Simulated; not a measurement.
# ZrO2, PBE0: a self-consistent calculation at fixed positions

Program: an electronic-structure code (development build), plane waves with its own PAW datasets. The cell is strained, with displaced atoms. It was generated, and needn't be a real material.

## Input

Lengths are in Å, energies in eV and positions fractional. Keys for the starting density, mixing and convergence are left out.

```yaml
crystal:
  lattice:
    - [-0.143345, 2.439145, 2.451964]
    - [2.475372, -0.134383, 2.443003]
    - [2.442115, 2.396926, -0.101126]
  atoms:
    - { symbol: Zr, position: [0.015981, 0.995132, 0.001476] }
    - { symbol: O, position: [0.265368, 0.247014, 0.292529] }
    - { symbol: O, position: [0.733422, 0.749032, 0.807551] }
kpoints:
  mp_grid: { grid: [4, 4, 4], shift: [0, 0, 0] }
magnetization:
  spin_polarized: false
scf:
  occupations: { method: fermi_dirac }
hamiltonian:
  pseudopotentials: { kind: paw }
  xc: pbe0
basis:
  ecutwfc: 420
```

## Result

The hybrid ran on the mesh above. Its free energy and density were then corrected to a 6×6×6 mesh, by adding the change that a PBE run showed between the two meshes.

- Free energy: -5325.6655 eV per cell, -1775.2218 eV per atom (its zero depends on the PAW datasets)
- Valence electrons: 24
- k-points at the start of the run: 36
- Spin: not polarised

Electrons near each atom are the smooth valence density's integral over a sphere (radii in Å: Zr 1.40, O 0.95). The spheres may overlap, only waves up to 11 Å⁻¹ are summed, and the values aren't ionic charges.

| Atom | Electrons |
|---|---|
| Zr 1 | 10.38 |
| O 2 | 5.89 |
| O 3 | 5.90 |

Long-wave Fourier components of the smooth valence density, as its integral over the cell times exp(-iG·r), in electrons:

| h k l | d, Å | Re | Im |
|---|---|---|---|
| 1 0 0 | 2.963 | 4.84 | -0.58 |
| 0 1 0 | 2.951 | 5.81 | 0.17 |
| 0 0 1 | 2.899 | 6.02 | -0.20 |
| 1 1 1 | 2.746 | 5.61 | -0.54 |
| 0 1 1 | 2.524 | -3.02 | 2.53 |
| 1 1 0 | 2.495 | -3.37 | -0.46 |
| 1 0 1 | 2.479 | -3.01 | 1.94 |
| 1 -1 0 | 1.835 | 8.03 | -0.39 |
| 1 0 -1 | 1.816 | 7.57 | 1.43 |
| 0 1 -1 | 1.794 | 7.45 | 1.79 |
| 1 2 1 | 1.735 | 6.98 | -1.51 |
| 2 1 1 | 1.725 | 6.79 | -1.81 |
| 1 1 2 | 1.708 | 6.07 | -2.95 |
| 1 -1 -1 | 1.563 | 2.22 | -0.02 |

This state isn't known to be the ground state.
